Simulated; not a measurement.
# Cd2C, PBE: a self-consistent calculation at fixed positions

Program: an electronic-structure code (development build), plane waves with its own PAW datasets. The cell is a known structure type with other elements put in, at an estimated volume. It was generated, and needn't be a real material.

## Input

Lengths are in Å, energies in eV and positions fractional. Keys for the starting density, mixing and convergence are left out.

```yaml
crystal:
  lattice:
    - [0.0, 2.923421, 2.923421]
    - [2.923421, 0.0, 2.923421]
    - [2.923421, 2.923421, 0.0]
  atoms:
    - { symbol: Cd, position: [0.25, 0.25, 0.25] }
    - { symbol: Cd, position: [0.75, 0.75, 0.75] }
    - { symbol: C, position: [0.0, 0.0, 0.0] }
kpoints:
  mp_grid: { grid: [5, 5, 5], shift: [0.0, 0.0, 0.0] }
magnetization:
  spin_polarized: false
scf:
  occupations: { method: fermi_dirac }
  lower_state_search: "off"
hamiltonian:
  pseudopotentials: { kind: paw }
  xc: pbe
basis:
  ecutwfc: 420
```

## Result

- Free energy: -16756.3950 eV per cell, -5585.4650 eV per atom (its zero depends on the PAW datasets)
- Energy extrapolated to zero smearing: -16756.3774 eV per cell
- Valence electrons: 44
- k-points at the start of the run: 10
- Spin: not polarised

Electrons near each atom are the smooth valence density's integral over a sphere (radii in Å: Cd 1.40, C 1.06). The spheres may overlap, only waves up to 11 Å⁻¹ are summed, and the values aren't ionic charges.

| Atom | Electrons |
|---|---|
| Cd 1 | 18.80 |
| Cd 2 | 18.80 |
| C 3 | 3.41 |

Long-wave Fourier components of the smooth valence density, as its integral over the cell times exp(-iG·r), in electrons:

| h k l | d, Å | Re | Im |
|---|---|---|---|
| 0 0 1 | 3.376 | 2.68 | 0.00 |
| 0 1 0 | 3.376 | 2.68 | 0.00 |
| 1 0 0 | 3.376 | 2.68 | 0.00 |
| 1 1 1 | 3.376 | 2.68 | 0.00 |
| 0 1 1 | 2.923 | -24.2 | 0.00 |
| 1 0 1 | 2.923 | -24.2 | 0.00 |
| 1 1 0 | 2.923 | -24.2 | 0.00 |
| 0 1 -1 | 2.067 | 20.4 | 0.00 |
| 1 0 -1 | 2.067 | 20.4 | 0.00 |
| 1 1 2 | 2.067 | 20.4 | 0.00 |
| 1 2 1 | 2.067 | 20.4 | 0.00 |
| 1 -1 0 | 2.067 | 20.4 | 0.00 |
| 2 1 1 | 2.067 | 20.4 | 0.00 |
| 0 1 2 | 1.763 | 0.72 | 0.00 |

This state isn't known to be the ground state.
